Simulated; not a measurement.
# Zn2K2Ge2, r2SCAN: a self-consistent calculation at fixed positions

Program: an electronic-structure code (development build), plane waves with its own PAW datasets. The cell is a known structure type with other elements put in, at an estimated volume. It was generated, and needn't be a real material.

## Input

Lengths are in Å, energies in eV and positions fractional. Keys for the starting density, mixing and convergence are left out.

```yaml
crystal:
  lattice:
    - [4.506856, 0.0, 0.0]
    - [0.0, 4.506856, 0.0]
    - [0.0, 0.0, 7.681886]
  atoms:
    - { symbol: Zn, position: [0.0, 0.0, 0.0] }
    - { symbol: Zn, position: [0.5, 0.5, 0.0] }
    - { symbol: K, position: [0.5, 0.0, 0.6456] }
    - { symbol: K, position: [0.0, 0.5, 0.3544] }
    - { symbol: Ge, position: [0.5, 0.0, 0.2001] }
    - { symbol: Ge, position: [0.0, 0.5, 0.7999] }
kpoints:
  mp_grid: { grid: [4, 4, 3], shift: [0.0, 0.0, 0.5] }
magnetization:
  spin_polarized: false
scf:
  occupations: { method: gaussian, width: 0.0878 }
  lower_state_search: "off"
hamiltonian:
  pseudopotentials: { kind: paw }
  xc: r2scan
basis:
  ecutwfc: 500
```

## Result

- Free energy: -18342.4388 eV per cell, -3057.0731 eV per atom (its zero depends on the PAW datasets)
- Energy extrapolated to zero smearing: -18342.4299 eV per cell
- Valence electrons: 70
- k-points at the start of the run: 12
- Spin: not polarised

Electrons near each atom are the smooth valence density's integral over a sphere (radii in Å: Zn 1.40, K 1.40, Ge 1.40). The spheres may overlap, only waves up to 11 Å⁻¹ are summed, and the values aren't ionic charges.

| Atom | Electrons |
|---|---|
| Zn 1 | 11.11 |
| Zn 2 | 11.11 |
| K 3 | 7.84 |
| K 4 | 7.84 |
| Ge 5 | 12.81 |
| Ge 6 | 12.81 |

Long-wave Fourier components of the smooth valence density, as its integral over the cell times exp(-iG·r), in electrons:

| h k l | d, Å | Re | Im |
|---|---|---|---|
| 0 0 1 | 7.682 | 20.9 | 0.00 |
| 0 1 1 | 3.887 | 0.00 | -11.3 |
| 0 1 -1 | 3.887 | 0.00 | 11.3 |
| 1 0 1 | 3.887 | 0.00 | 11.3 |
| 1 0 -1 | 3.887 | 0.00 | -11.3 |
| 0 0 2 | 3.841 | -2.15 | 0.00 |
| 1 1 0 | 3.187 | -13.2 | 0.00 |
| 1 -1 0 | 3.187 | -13.2 | 0.00 |
| 1 1 1 | 2.944 | 16.9 | 0.00 |
| 1 1 -1 | 2.944 | 16.9 | 0.00 |
| 1 -1 1 | 2.944 | 16.9 | 0.00 |
| 1 -1 -1 | 2.944 | 16.9 | 0.00 |
| 0 1 2 | 2.923 | 0.00 | -20.6 |
| 0 1 -2 | 2.923 | 0.00 | 20.6 |

This state isn't known to be the ground state.
